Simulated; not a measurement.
# NiO4, revPBE: a self-consistent calculation at fixed positions

Program: an electronic-structure code (development build), plane waves with its own PAW datasets. The system is an isolated atom, molecule or cluster in a periodic box.

## Input

Lengths are in Å, energies in eV and positions fractional. Keys for the starting density, mixing and convergence are left out.

```yaml
crystal:
  lattice:
    - [12.457762, 0.0, 0.0]
    - [0.0, 12.457762, 0.0]
    - [0.0, 0.0, 12.457762]
  atoms:
    - { symbol: Ni, position: [0.5, 0.5, 0.5] }
    - { symbol: O, position: [0.577592564, 0.577592564, 0.577592564] }
    - { symbol: O, position: [0.577592564, 0.422407436, 0.422407436] }
    - { symbol: O, position: [0.422407436, 0.577592564, 0.422407436] }
    - { symbol: O, position: [0.422407436, 0.422407436, 0.577592564] }
kpoints:
  mp_grid: { grid: [1, 1, 1], shift: [0.0, 0.0, 0.0] }
magnetization:
  spin_polarized: false
scf:
  occupations: { method: fermi_dirac, width: 0.0992 }
  lower_state_search: "off"
hamiltonian:
  pseudopotentials: { kind: paw }
  xc: revpbe
basis:
  ecutwfc: 420
```

## Result

- Free energy: -8105.0639 eV per cell, -1621.0128 eV per atom (its zero depends on the PAW datasets)
- Energy extrapolated to zero smearing: -8104.9156 eV per cell
- Valence electrons: 42
- k-points at the start of the run: 1
- Spin: not polarised

Electrons near each atom are the smooth valence density's integral over a sphere (radii in Å: Ni 1.38, O 0.95). The spheres may overlap, only waves up to 11 Å⁻¹ are summed, and the values aren't ionic charges.

| Atom | Electrons |
|---|---|
| Ni 1 | 20.02 |
| O 2 | 5.40 |
| O 3 | 5.40 |
| O 4 | 5.40 |
| O 5 | 5.40 |

Long-wave Fourier components of the smooth valence density, as its integral over the cell times exp(-iG·r), in electrons:

| h k l | d, Å | Re | Im |
|---|---|---|---|
| 0 0 1 | 12.458 | -38.3 | 0.00 |
| 0 1 0 | 12.458 | -38.3 | 0.00 |
| 1 0 0 | 12.458 | -38.3 | 0.00 |
| 0 1 1 | 8.809 | 35.1 | 0.00 |
| 0 1 -1 | 8.809 | 35.1 | 0.00 |
| 1 0 1 | 8.809 | 35.1 | 0.00 |
| 1 0 -1 | 8.809 | 35.1 | 0.00 |
| 1 1 0 | 8.809 | 35.1 | 0.00 |
| 1 -1 0 | 8.809 | 35.1 | 0.00 |
| 1 1 1 | 7.192 | -32.3 | -2.35 |
| 1 1 -1 | 7.192 | -32.3 | 2.35 |
| 1 -1 1 | 7.192 | -32.3 | 2.35 |
| 1 -1 -1 | 7.192 | -32.3 | -2.35 |
| 0 0 2 | 6.229 | 28.8 | 0.00 |

This state isn't known to be the ground state.
